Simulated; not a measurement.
# Na2Eu2As2S8, PBE: a self-consistent calculation at fixed positions

Program: an electronic-structure code (development build), plane waves with its own PAW datasets. The cell is strained, with displaced atoms. It was generated, and needn't be a real material.

## Input

Lengths are in Å, energies in eV and positions fractional. Keys for the starting density, mixing and convergence are left out.

```yaml
crystal:
  lattice:
    - [-10.044841, 0.055813, -0.079694]
    - [0.05476, -5.104811, 3.443419]
    - [-0.000849, 5.015481, 3.311848]
  atoms:
    - { symbol: Na, position: [0.766871, 0.783419, 0.425918] }
    - { symbol: Na, position: [0.263564, 0.459993, 0.834198] }
    - { symbol: Eu, position: [0.494853, 0.045267, 0.03411] }
    - { symbol: Eu, position: [0.010268, 0.997896, 0.031377] }
    - { symbol: As, position: [0.256107, 0.812035, 0.31271] }
    - { symbol: As, position: [0.765193, 0.356822, 0.784577] }
    - { symbol: S, position: [0.417711, 0.58954, 0.219819] }
    - { symbol: S, position: [0.582914, 0.186504, 0.578001] }
    - { symbol: S, position: [0.093714, 0.603498, 0.137643] }
    - { symbol: S, position: [0.921753, 0.139779, 0.598205] }
    - { symbol: S, position: [0.248445, 0.853482, 0.704794] }
    - { symbol: S, position: [0.726532, 0.700843, 0.891984] }
    - { symbol: S, position: [0.73808, 0.349496, 0.139436] }
    - { symbol: S, position: [0.261242, 0.137219, 0.279286] }
kpoints:
  mp_grid: { grid: [2, 3, 3], shift: [0.5, 0.5, 0.0] }
magnetization:
  spin_polarized: false
scf:
  occupations: { method: fermi_dirac }
  lower_state_search: "off"
hamiltonian:
  pseudopotentials: { kind: paw }
  xc: pbe
basis:
  ecutwfc: 420
```

## Result

- Free energy: -37430.9995 eV per cell, -2673.6428 eV per atom (its zero depends on the PAW datasets)
- Energy extrapolated to zero smearing: -37430.0878 eV per cell
- Valence electrons: 130
- k-points at the start of the run: 9
- Spin: not polarised

Electrons near each atom are the smooth valence density's integral over a sphere (radii in Å: Na 1.40, Eu 1.40, As 1.40, S 1.32). The spheres may overlap, only waves up to 11 Å⁻¹ are summed, and the values aren't ionic charges.

| Atom | Electrons |
|---|---|
| Na 1 | 8.36 |
| Na 2 | 8.42 |
| Eu 3 | 14.68 |
| Eu 4 | 14.68 |
| As 5 | 14.95 |
| As 6 | 14.91 |
| S 7 | 5.47 |
| S 8 | 5.33 |
| S 9 | 5.54 |
| S 10 | 5.45 |
| S 11 | 5.35 |
| S 12 | 5.57 |
| S 13 | 5.42 |
| S 14 | 5.52 |

Long-wave Fourier components of the smooth valence density, as its integral over the cell times exp(-iG·r), in electrons:

| h k l | d, Å | Re | Im |
|---|---|---|---|
| 1 0 0 | 10.043 | -0.82 | -2.11 |
| 0 1 0 | 5.686 | 16.9 | 2.20 |
| 0 0 1 | 5.550 | 22.2 | -5.72 |
| 0 1 -1 | 5.059 | -15.2 | 6.18 |
| 2 0 0 | 5.022 | -22.8 | 3.46 |
| 1 -1 0 | 4.989 | -15.8 | -12.3 |
| 1 1 0 | 4.907 | 19.7 | -3.96 |
| 1 0 -1 | 4.872 | 20.0 | -4.48 |
| 1 0 1 | 4.843 | -18.6 | 0.51 |
| 1 -1 1 | 4.537 | -5.25 | -4.86 |
| 1 1 -1 | 4.498 | -0.68 | 1.17 |
| 2 -1 0 | 3.800 | 27.5 | 11.0 |
| 2 0 -1 | 3.737 | 22.1 | 4.44 |
| 2 1 0 | 3.728 | 28.7 | -12.8 |

This state isn't known to be the ground state.
